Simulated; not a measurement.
# Ni3CoTb2P4, PBE: a self-consistent calculation at fixed positions

Program: an electronic-structure code (development build), plane waves with its own PAW datasets. The cell is a crystal's, with a point defect. It was generated, and needn't be a real material.

## Input

Lengths are in Å, energies in eV and positions fractional. Keys for the starting density, mixing and convergence are left out.

```yaml
crystal:
  lattice:
    - [-1.921766, 1.872958, 4.761903]
    - [3.80237, -0.036683, -0.001851]
    - [1.8484, 5.584216, -4.777904]
  atoms:
    - { symbol: Ni, position: [0.05927, 0.257727, 0.623099] }
    - { symbol: Ni, position: [0.632269, 0.276021, 0.147201] }
    - { symbol: Co, position: [0.402745, 0.788407, 0.890076] }
    - { symbol: Ni, position: [0.851554, 0.747703, 0.352184] }
    - { symbol: Tb, position: [0.035952, 0.078348, 0.025681] }
    - { symbol: Tb, position: [0.491897, 0.005232, 0.48967] }
    - { symbol: P, position: [0.082487, 0.351666, 0.293553] }
    - { symbol: P, position: [0.596673, 0.334888, 0.850511] }
    - { symbol: P, position: [0.434567, 0.686594, 0.169902] }
    - { symbol: P, position: [0.939708, 0.626833, 0.645418] }
kpoints:
  mp_grid: { grid: [4, 5, 3], shift: [0.0, 0.5, 0.0] }
magnetization:
  spin_polarized: false
scf:
  occupations: { method: fermi_dirac }
  lower_state_search: "off"
hamiltonian:
  pseudopotentials: { kind: paw }
  xc: pbe
basis:
  ecutwfc: 420
```

## Result

- Free energy: -45551.1994 eV per cell, -4555.1199 eV per atom (its zero depends on the PAW datasets)
- Energy extrapolated to zero smearing: -45550.4157 eV per cell
- Valence electrons: 129
- k-points at the start of the run: 31
- Spin: not polarised

Electrons near each atom are the smooth valence density's integral over a sphere (radii in Å: Ni 1.38, Co 1.39, Tb 1.40, P 1.39). The spheres may overlap, only waves up to 11 Å⁻¹ are summed, and the values aren't ionic charges.

| Atom | Electrons |
|---|---|
| Ni 1 | 18.47 |
| Ni 2 | 18.64 |
| Co 3 | 17.56 |
| Ni 4 | 18.57 |
| Tb 5 | 17.26 |
| Tb 6 | 17.06 |
| P 7 | 5.28 |
| P 8 | 5.24 |
| P 9 | 5.81 |
| P 10 | 6.05 |

Long-wave Fourier components of the smooth valence density, as its integral over the cell times exp(-iG·r), in electrons:

| h k l | d, Å | Re | Im |
|---|---|---|---|
| 0 0 1 | 6.954 | 0.85 | -9.96 |
| 1 0 0 | 4.826 | 1.23 | 6.20 |
| 1 0 -1 | 4.765 | -31.5 | -7.78 |
| 1 -1 -1 | 3.532 | 25.5 | 7.57 |
| 0 1 0 | 3.530 | 19.3 | -7.94 |
| 0 0 2 | 3.477 | 15.4 | -4.51 |
| 1 0 1 | 3.467 | 14.3 | -2.67 |
| 1 0 -2 | 3.400 | -2.92 | 3.10 |
| 1 -1 0 | 3.360 | -4.74 | 4.94 |
| 0 1 1 | 3.308 | 1.63 | -2.12 |
| 0 1 -1 | 3.009 | -0.89 | -3.53 |
| 1 -1 -2 | 2.974 | -7.16 | 7.38 |
| 1 -1 1 | 2.688 | -22.7 | -6.22 |
| 0 1 2 | 2.636 | -24.9 | 1.11 |

This state isn't known to be the ground state.
